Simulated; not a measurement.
# Pt2Pb2, r2SCAN: a self-consistent calculation at fixed positions

Program: an electronic-structure code (development build), plane waves with its own PAW datasets. The cell is a slab in vacuum. It was generated, and needn't be a real material.

## Input

Lengths are in Å, energies in eV and positions fractional. Keys for the starting density, mixing and convergence are left out.

```yaml
crystal:
  lattice:
    - [4.36922, 0.0, 0.0]
    - [-0.190228, 5.654889, 0.0]
    - [0.0, 0.0, 19.44047371]
  atoms:
    - { symbol: Pt, position: [0.257654, 0.242027, 0.56276786] }
    - { symbol: Pt, position: [0.265723, 0.74934, 0.43723214] }
    - { symbol: Pb, position: [0.765665, 0.980242, 0.50466917] }
    - { symbol: Pb, position: [0.763852, 0.507576, 0.49764272] }
kpoints:
  mp_grid: { grid: [4, 3, 1], shift: [0.0, 0.5, 0.0] }
magnetization:
  spin_polarized: false
scf:
  occupations: { method: methfessel_paxton, width: 0.0147 }
  lower_state_search: "off"
hamiltonian:
  pseudopotentials: { kind: paw }
  xc: r2scan
efield:
  axis: 3
  dipole_correction: true
  amplitude: 0.062
basis:
  ecutwfc: 500
```

## Result

- Free energy: -48910.8461 eV per cell, -12227.7115 eV per atom (its zero depends on the PAW datasets)
- Energy extrapolated to zero smearing: -48910.8462 eV per cell
- Valence electrons: 64
- k-points at the start of the run: 7
- Spin: not polarised

Electrons near each atom are the smooth valence density's integral over a sphere (radii in Å: Pt 1.40, Pb 1.40). The spheres may overlap, only waves up to 11 Å⁻¹ are summed, and the values aren't ionic charges.

| Atom | Electrons |
|---|---|
| Pt 1 | 16.80 |
| Pt 2 | 16.85 |
| Pb 3 | 12.10 |
| Pb 4 | 12.09 |

Long-wave Fourier components of the smooth valence density, as its integral over the cell times exp(-iG·r), in electrons:

| h k l | d, Å | Re | Im |
|---|---|---|---|
| 0 0 1 | 19.441 | -60.3 | 0.18 |
| 0 0 2 | 9.720 | 50.0 | -0.36 |
| 0 0 3 | 6.480 | -35.9 | 0.52 |
| 0 1 0 | 5.655 | 0.64 | 2.00 |
| 0 1 1 | 5.430 | 11.2 | -1.14 |
| 0 1 -1 | 5.430 | -12.3 | -2.77 |
| 0 1 2 | 4.888 | -20.5 | 0.34 |
| 0 1 -2 | 4.888 | 21.3 | 3.37 |
| 0 0 4 | 4.860 | 21.1 | -0.65 |
| 1 0 0 | 4.367 | -0.21 | -8.28 |
| 0 1 3 | 4.261 | 25.5 | 0.31 |
| 0 1 -3 | 4.261 | -25.8 | -3.72 |
| 1 0 1 | 4.261 | -0.07 | 6.40 |
| 1 0 -1 | 4.261 | 0.20 | 5.82 |

This state isn't known to be the ground state.
